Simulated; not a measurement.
# GeLa2I2P, r2SCAN: a self-consistent calculation at fixed positions

Program: an electronic-structure code (development build), plane waves with its own PAW datasets. The cell is a crystal's, with a point defect. It was generated, and needn't be a real material.

## Input

Lengths are in Å, energies in eV and positions fractional. Keys for the starting density, mixing and convergence are left out.

```yaml
crystal:
  lattice:
    - [2.332688, 3.924696, -0.102313]
    - [-2.253593, 3.87903, 0.064791]
    - [-2.686534, 1.225075, 10.812606]
  atoms:
    - { symbol: Ge, position: [0.002643, 0.002155, 0.998175] }
    - { symbol: La, position: [0.374372, 0.226522, 0.164922] }
    - { symbol: La, position: [0.610456, 0.759927, 0.84962] }
    - { symbol: I, position: [0.782204, 0.43414, 0.346624] }
    - { symbol: I, position: [0.205953, 0.590233, 0.651862] }
    - { symbol: P, position: [0.524177, 0.925388, 0.550541] }
kpoints:
  mp_grid: { grid: [5, 5, 2], shift: [0.0, 0.0, 0.5] }
magnetization:
  spin_polarized: false
scf:
  occupations: { method: methfessel_paxton, width: 0.1408 }
  lower_state_search: "off"
hamiltonian:
  pseudopotentials: { kind: paw }
  xc: r2scan
basis:
  ecutwfc: 500
```

## Result

- Free energy: -32651.0617 eV per cell, -5441.8436 eV per atom (its zero depends on the PAW datasets)
- Energy extrapolated to zero smearing: -32651.0621 eV per cell
- Valence electrons: 75
- k-points at the start of the run: 25
- Spin: not polarised

Electrons near each atom are the smooth valence density's integral over a sphere (radii in Å: Ge 1.40, La 1.40, I 1.40, P 1.39). The spheres may overlap, only waves up to 11 Å⁻¹ are summed, and the values aren't ionic charges.

| Atom | Electrons |
|---|---|
| Ge 1 | 13.04 |
| La 2 | 8.12 |
| La 3 | 8.19 |
| I 4 | 15.15 |
| I 5 | 15.10 |
| P 6 | 4.17 |

Long-wave Fourier components of the smooth valence density, as its integral over the cell times exp(-iG·r), in electrons:

| h k l | d, Å | Re | Im |
|---|---|---|---|
| 0 0 1 | 10.713 | 1.53 | 1.00 |
| 0 0 2 | 5.356 | -0.19 | -1.34 |
| 1 0 -1 | 3.928 | -6.98 | -0.43 |
| 1 0 0 | 3.918 | 5.80 | 0.18 |
| 0 1 1 | 3.913 | 2.61 | -0.51 |
| 1 1 0 | 3.877 | 6.15 | -2.35 |
| 1 1 1 | 3.784 | -7.13 | 0.62 |
| 0 1 0 | 3.752 | -6.55 | 2.73 |
| 0 1 2 | 3.603 | 20.4 | -1.09 |
| 0 0 3 | 3.571 | 21.8 | 3.98 |
| 1 1 -1 | 3.521 | 17.8 | -0.90 |
| 1 0 -2 | 3.494 | 36.5 | 0.16 |
| 1 0 1 | 3.474 | 18.0 | -0.63 |
| 1 1 2 | 3.322 | 34.8 | 0.15 |

This state isn't known to be the ground state.
